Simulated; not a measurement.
# F8Au2Ce2, r2SCAN: a self-consistent calculation at fixed positions

Program: an electronic-structure code (development build), plane waves with its own PAW datasets. The cell is a known structure type with other elements put in, then strained and with its atoms displaced. It was generated, and needn't be a real material.

## Input

Lengths are in Å, energies in eV and positions fractional. Keys for the starting density, mixing and convergence are left out.

```yaml
crystal:
  lattice:
    - [-0.015159, 5.657372, -0.039319]
    - [5.544444, -0.015159, 0.052483]
    - [2.708494, 2.863172, -5.966415]
  atoms:
    - { symbol: F, position: [0.223086, 0.325259, 0.8342] }
    - { symbol: F, position: [0.06984, 0.188892, 0.331541] }
    - { symbol: F, position: [0.942035, 0.841649, 0.827541] }
    - { symbol: F, position: [0.595162, 0.469249, 0.337099] }
    - { symbol: F, position: [0.512743, 0.928889, 0.666468] }
    - { symbol: F, position: [0.674079, 0.052625, 0.169606] }
    - { symbol: F, position: [0.818874, 0.39591, 0.66453] }
    - { symbol: F, position: [0.152822, 0.777101, 0.159937] }
    - { symbol: Au, position: [0.004227, 0.993707, 0.004872] }
    - { symbol: Au, position: [0.75104, 0.241715, 0.501001] }
    - { symbol: Ce, position: [0.50594, 0.505267, 0.996149] }
    - { symbol: Ce, position: [0.253446, 0.756854, 0.498421] }
kpoints:
  mp_grid: { grid: [4, 4, 3], shift: [0.0, 0.5, 0.5] }
magnetization:
  spin_polarized: false
scf:
  occupations: { method: methfessel_paxton, width: 0.0371 }
hamiltonian:
  pseudopotentials: { kind: paw }
  xc: r2scan
basis:
  ecutwfc: 500
```

## Result

- Free energy: -45979.1886 eV per cell, -3831.5991 eV per atom (its zero depends on the PAW datasets)
- Energy extrapolated to zero smearing: -45979.1883 eV per cell
- Valence electrons: 118
- k-points at the start of the run: 24
- Spin: not polarised

Electrons near each atom are the smooth valence density's integral over a sphere (radii in Å: F 0.96, Au 1.40, Ce 1.40). The spheres may overlap, only waves up to 11 Å⁻¹ are summed, and the values aren't ionic charges.

| Atom | Electrons |
|---|---|
| F 1 | 6.82 |
| F 2 | 6.86 |
| F 3 | 6.82 |
| F 4 | 6.83 |
| F 5 | 6.85 |
| F 6 | 6.83 |
| F 7 | 6.85 |
| F 8 | 6.90 |
| Au 9 | 19.21 |
| Au 10 | 19.29 |
| Ce 11 | 9.13 |
| Ce 12 | 9.14 |

Long-wave Fourier components of the smooth valence density, as its integral over the cell times exp(-iG·r), in electrons:

| h k l | d, Å | Re | Im |
|---|---|---|---|
| 0 0 1 | 5.972 | -0.21 | -0.11 |
| 1 0 1 | 5.140 | 12.6 | -12.6 |
| 1 0 0 | 5.085 | 12.4 | 11.3 |
| 0 1 0 | 5.065 | 13.5 | -11.3 |
| 0 1 1 | 4.993 | 10.7 | 12.4 |
| 1 -1 0 | 3.970 | -0.81 | -0.26 |
| 1 1 1 | 3.949 | -0.16 | -0.42 |
| 1 -1 1 | 3.342 | 37.4 | -2.41 |
| 1 1 0 | 3.300 | 37.0 | -0.16 |
| 1 1 2 | 3.288 | 37.1 | -0.70 |
| 1 0 2 | 3.277 | 12.8 | 11.8 |
| 1 -1 -1 | 3.271 | 37.1 | -0.52 |
| 0 1 -1 | 3.263 | 12.6 | 15.6 |
| 1 0 -1 | 3.235 | 13.2 | -14.1 |

This state isn't known to be the ground state.
